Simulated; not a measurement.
# Tl2I2F2, a composed functional: a self-consistent calculation at fixed positions

Program: an electronic-structure code (development build), plane waves with its own PAW datasets. The cell is a known structure type with other elements put in, then strained and with its atoms displaced. It was generated, and needn't be a real material.

## Input

Lengths are in Å, energies in eV and positions fractional. Keys for the starting density, mixing and convergence are left out.

```yaml
crystal:
  lattice:
    - [4.444603, -0.056068, 0.059758]
    - [-0.056068, 4.53895, 0.071896]
    - [0.102234, 0.122998, 7.357508]
  atoms:
    - { symbol: Tl, position: [0.23998, 0.243072, 0.175886] }
    - { symbol: Tl, position: [0.758836, 0.757953, 0.834849] }
    - { symbol: I, position: [0.260746, 0.248538, 0.655543] }
    - { symbol: I, position: [0.753663, 0.741256, 0.348539] }
    - { symbol: F, position: [0.73256, 0.259452, 0.003354] }
    - { symbol: F, position: [0.248581, 0.742627, 0.99477] }
kpoints:
  mp_grid: { grid: [4, 4, 3], shift: [0.5, 0.0, 0.5] }
magnetization:
  spin_polarized: false
scf:
  occupations: { method: fermi_dirac }
  lower_state_search: "off"
hamiltonian:
  pseudopotentials: { kind: paw }
  xc: { exchange: r2scan, correlation: pbe }
basis:
  ecutwfc: 500
```

## Result

- Free energy: -39588.8954 eV per cell, -6598.1492 eV per atom (its zero depends on the PAW datasets)
- Energy extrapolated to zero smearing: -39588.8246 eV per cell
- Valence electrons: 74
- k-points at the start of the run: 24
- Spin: not polarised

Electrons near each atom are the smooth valence density's integral over a sphere (radii in Å: Tl 1.40, I 1.40, F 0.96). The spheres may overlap, only waves up to 11 Å⁻¹ are summed, and the values aren't ionic charges.

| Atom | Electrons |
|---|---|
| Tl 1 | 11.03 |
| Tl 2 | 11.01 |
| I 3 | 15.02 |
| I 4 | 15.02 |
| F 5 | 6.69 |
| F 6 | 6.69 |

Long-wave Fourier components of the smooth valence density, as its integral over the cell times exp(-iG·r), in electrons:

| h k l | d, Å | Re | Im |
|---|---|---|---|
| 0 0 1 | 7.353 | 6.92 | -0.06 |
| 0 1 0 | 4.536 | -0.38 | -0.03 |
| 1 0 0 | 4.442 | -0.10 | -0.02 |
| 0 1 1 | 3.919 | 4.64 | 0.94 |
| 1 0 1 | 3.850 | 5.35 | -0.77 |
| 0 1 -1 | 3.805 | -4.51 | -0.41 |
| 1 0 -1 | 3.756 | -5.03 | 1.15 |
| 0 0 2 | 3.676 | -5.29 | 0.96 |
| 1 -1 0 | 3.215 | 24.7 | -2.29 |
| 1 1 0 | 3.134 | -24.0 | 0.86 |
| 1 -1 -1 | 2.949 | -15.8 | 0.34 |
| 1 -1 1 | 2.942 | -15.6 | 0.06 |
| 1 1 1 | 2.928 | 13.8 | 0.62 |
| 0 1 2 | 2.903 | -30.8 | 0.68 |

This state isn't known to be the ground state.
